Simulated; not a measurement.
# IrBaF3, a composed functional: a self-consistent calculation at fixed positions

Program: an electronic-structure code (development build), plane waves with its own PAW datasets. The cell is a known structure type with other elements put in, at an estimated volume. It was generated, and needn't be a real material.

## Input

Lengths are in Å, energies in eV and positions fractional. Keys for the starting density, mixing and convergence are left out.

```yaml
crystal:
  lattice:
    - [4.26044173, 0.0, 0.0]
    - [0.0, 4.26044173, 0.0]
    - [0.0, 0.0, 4.26044173]
  atoms:
    - { symbol: Ir, position: [0.0, 0.0, 0.0] }
    - { symbol: Ba, position: [0.5, 0.5, 0.5] }
    - { symbol: F, position: [0.5, 0.0, 0.0] }
    - { symbol: F, position: [0.0, 0.5, 0.0] }
    - { symbol: F, position: [0.0, 0.0, 0.5] }
kpoints:
  mp_grid: { grid: [4, 4, 4], shift: [0.0, 0.0, 0.0] }
magnetization:
  spin_polarized: false
scf:
  occupations: { method: fermi_dirac }
  lower_state_search: "off"
hamiltonian:
  pseudopotentials: { kind: paw }
  xc: { exchange: { b88: 0.56, rpbe: 0.44 }, correlation: pbe }
basis:
  ecutwfc: 420
```

## Result

- Free energy: -20359.6462 eV per cell, -4071.9292 eV per atom (its zero depends on the PAW datasets)
- Energy extrapolated to zero smearing: -20359.5961 eV per cell
- Valence electrons: 48
- k-points at the start of the run: 10
- Spin: not polarised

Electrons near each atom are the smooth valence density's integral over a sphere (radii in Å: Ir 1.40, Ba 1.40, F 0.96). The spheres may overlap, only waves up to 11 Å⁻¹ are summed, and the values aren't ionic charges.

| Atom | Electrons |
|---|---|
| Ir 1 | 16.10 |
| Ba 2 | 7.32 |
| F 3 | 6.73 |
| F 4 | 6.73 |
| F 5 | 6.73 |

Long-wave Fourier components of the smooth valence density, as its integral over the cell times exp(-iG·r), in electrons:

| h k l | d, Å | Re | Im |
|---|---|---|---|
| 0 0 1 | 4.260 | 13.6 | 0.00 |
| 0 1 0 | 4.260 | 13.6 | 0.00 |
| 1 0 0 | 4.260 | 13.6 | 0.00 |
| 0 1 1 | 3.013 | 8.06 | 0.00 |
| 0 1 -1 | 3.013 | 8.06 | 0.00 |
| 1 0 1 | 3.013 | 8.06 | 0.00 |
| 1 0 -1 | 3.013 | 8.06 | 0.00 |
| 1 1 0 | 3.013 | 8.06 | 0.00 |
| 1 -1 0 | 3.013 | 8.06 | 0.00 |
| 1 1 1 | 2.460 | -8.59 | 0.00 |
| 1 1 -1 | 2.460 | -8.59 | 0.00 |
| 1 -1 1 | 2.460 | -8.59 | 0.00 |
| 1 -1 -1 | 2.460 | -8.59 | 0.00 |
| 0 0 2 | 2.130 | 20.4 | 0.00 |

This state isn't known to be the ground state.
